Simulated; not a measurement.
# Au4Sr2O8, r2SCAN: a self-consistent calculation at fixed positions

Program: an electronic-structure code (development build), plane waves with its own PAW datasets. The cell is strained, with displaced atoms. It was generated, and needn't be a real material.

## Input

Lengths are in Å, energies in eV and positions fractional. Keys for the starting density, mixing and convergence are left out.

```yaml
crystal:
  lattice:
    - [0.00165, 6.181992, -0.006193]
    - [6.183998, 0.00165, 0.002908]
    - [3.090432, 3.096915, -5.088223]
  atoms:
    - { symbol: Au, position: [0.509244, 0.494055, 0.997791] }
    - { symbol: Au, position: [0.0003, 0.509317, 0.501121] }
    - { symbol: Au, position: [0.010787, 0.492525, 0.999394] }
    - { symbol: Au, position: [0.001475, 0.002871, 0.488404] }
    - { symbol: Sr, position: [0.364764, 0.128455, 0.753362] }
    - { symbol: Sr, position: [0.632546, 0.869549, 0.245375] }
    - { symbol: O, position: [0.349694, 0.46175, 0.357064] }
    - { symbol: O, position: [0.953292, 0.29392, 0.859048] }
    - { symbol: O, position: [0.80942, 0.195513, 0.359948] }
    - { symbol: O, position: [0.674624, 0.840787, 0.871148] }
    - { symbol: O, position: [0.651486, 0.550083, 0.646014] }
    - { symbol: O, position: [0.041067, 0.702588, 0.15204] }
    - { symbol: O, position: [0.187852, 0.827024, 0.658555] }
    - { symbol: O, position: [0.318693, 0.160705, 0.130185] }
kpoints:
  mp_grid: { grid: [4, 4, 4], shift: [0.0, 0.0, 0.5] }
magnetization:
  spin_polarized: false
scf:
  occupations: { method: fermi_dirac, width: 0.0159 }
  lower_state_search: "off"
hamiltonian:
  pseudopotentials: { kind: paw }
  xc: r2scan
basis:
  ecutwfc: 500
```

## Result

- Free energy: -64308.7200 eV per cell, -4593.4800 eV per atom (its zero depends on the PAW datasets)
- Energy extrapolated to zero smearing: -64308.7200 eV per cell
- Valence electrons: 144
- k-points at the start of the run: 32
- Spin: not polarised

Electrons near each atom are the smooth valence density's integral over a sphere (radii in Å: Au 1.40, Sr 1.40, O 0.95). The spheres may overlap, only waves up to 11 Å⁻¹ are summed, and the values aren't ionic charges.

| Atom | Electrons |
|---|---|
| Au 1 | 18.37 |
| Au 2 | 18.30 |
| Au 3 | 18.26 |
| Au 4 | 18.32 |
| Sr 5 | 8.05 |
| Sr 6 | 8.04 |
| O 7 | 5.69 |
| O 8 | 5.72 |
| O 9 | 5.76 |
| O 10 | 5.67 |
| O 11 | 5.73 |
| O 12 | 5.70 |
| O 13 | 5.71 |
| O 14 | 5.73 |

Long-wave Fourier components of the smooth valence density, as the integral over the cell of the density times exp(-iG·r), in electrons:

| h k l | d, Å | Re | Im |
|---|---|---|---|
| 1 0 1 | 5.288 | -24.8 | -1.52 |
| 0 1 0 | 5.287 | -24.9 | -0.58 |
| 0 1 1 | 5.282 | -23.5 | -2.32 |
| 1 0 0 | 5.278 | 25.4 | -0.30 |
| 0 0 1 | 5.087 | 1.35 | -0.55 |
| 1 1 1 | 4.373 | -0.04 | -1.24 |
| 1 -1 0 | 4.371 | 1.95 | -0.65 |
| 1 -1 1 | 3.318 | 7.95 | 0.46 |
| 1 1 2 | 3.317 | 6.40 | 3.64 |
| 1 1 0 | 3.315 | -7.20 | -0.61 |
| 1 -1 -1 | 3.312 | -8.42 | 1.54 |
| 0 2 1 | 3.092 | -10.1 | 4.04 |
| 2 0 1 | 3.091 | 9.82 | -3.93 |
| 1 0 2 | 2.976 | 16.5 | 2.08 |

This state isn't known to be the ground state.
